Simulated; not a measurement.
# Sb4Mn4Ce2, PBE: a self-consistent calculation at fixed positions

Program: an electronic-structure code (development build), plane waves with its own PAW datasets. The cell is a known structure type with other elements put in, at an estimated volume. It was generated, and needn't be a real material.

## Input

Lengths are in Å, energies in eV and positions fractional. Keys for the starting density, mixing and convergence are left out.

```yaml
crystal:
  lattice:
    - [2.2707445, 3.93304998, 0.0]
    - [-2.2707455, 3.93304998, 7.61221318]
    - [4.54149, 0.0, 7.61221318]
  atoms:
    - { symbol: Sb, position: [0.37, 0.2967, 0.9633] }
    - { symbol: Sb, position: [0.87, 0.7967, 0.4633] }
    - { symbol: Sb, position: [0.13, 0.2033, 0.5367] }
    - { symbol: Sb, position: [0.63, 0.7033, 0.0367] }
    - { symbol: Mn, position: [0.19, 0.4767, 0.1433], spin: 4.5 }
    - { symbol: Mn, position: [0.69, 0.9767, 0.6433], spin: 4.5 }
    - { symbol: Mn, position: [0.31, 0.0233, 0.3567], spin: 4.5 }
    - { symbol: Mn, position: [0.81, 0.5233, 0.8567], spin: 4.5 }
    - { symbol: Ce, position: [0.0, 0.0, 0.0], spin: 1.0 }
    - { symbol: Ce, position: [0.5, 0.5, 0.5], spin: 1.0 }
kpoints:
  mp_grid: { grid: [4, 3, 3], shift: [0.5, 0.5, 0.5] }
magnetization:
  spin_polarized: true
scf:
  occupations: { method: fermi_dirac }
hamiltonian:
  pseudopotentials: { kind: paw }
  xc: pbe
basis:
  ecutwfc: 420
```

## Result

- Free energy: -54687.2304 eV per cell, -5468.7230 eV per atom (its zero depends on the PAW datasets)
- Energy extrapolated to zero smearing: -54686.9255 eV per cell
- Valence electrons: 144
- k-points at the start of the run: 18 (the crystal's symmetry wasn't imposed)
- Spin: collinear
- Total spin moment of the cell: about -2.2 μB

Electrons near each atom are the smooth valence density's integral over a sphere (radii in Å: Sb 1.40, Mn 1.40, Ce 1.40). The spheres may overlap, only waves up to 11 Å⁻¹ are summed, and the values aren't ionic charges. The spin moments are the program's own, from other spheres that don't overlap.

| Atom | Electrons | Spin moment, μB |
|---|---|---|
| Sb 1 | 13.27 | 0.00 |
| Sb 2 | 13.27 | 0.00 |
| Sb 3 | 13.28 | 0.01 |
| Sb 4 | 13.28 | 0.01 |
| Mn 5 | 14.03 | -3.84 |
| Mn 6 | 14.03 | -3.84 |
| Mn 7 | 14.03 | 3.84 |
| Mn 8 | 14.03 | 3.84 |
| Ce 9 | 9.28 | -0.99 |
| Ce 10 | 9.28 | -0.99 |

Long-wave Fourier components of the smooth valence density, as its integral over the cell times exp(-iG·r), in electrons:

| h k l | d, Å | Re | Im |
|---|---|---|---|
| 0 1 1 | 7.612 | -24.1 | -0.02 |
| 1 1 0 | 3.933 | -32.1 | 0.00 |
| 0 1 -1 | 3.933 | -32.2 | 0.01 |
| 1 0 1 | 3.933 | -32.1 | 0.01 |
| 0 2 2 | 3.806 | -26.4 | -0.01 |
| 1 0 -1 | 3.494 | 21.0 | 0.00 |
| 1 2 1 | 3.494 | 36.9 | 0.00 |
| 0 0 2 | 3.494 | 36.9 | -0.01 |
| 0 2 0 | 3.494 | 21.0 | 0.00 |
| 1 1 2 | 3.494 | 21.0 | 0.00 |
| 1 -1 0 | 3.494 | 36.9 | 0.01 |
| 1 3 2 | 2.735 | 52.9 | 0.02 |
| 1 -1 -2 | 2.735 | -7.26 | 0.01 |
| 0 1 3 | 2.735 | 52.9 | 0.02 |

This state isn't known to be the ground state. An open f shell has many self-consistent states, and a run often ends in a higher one.
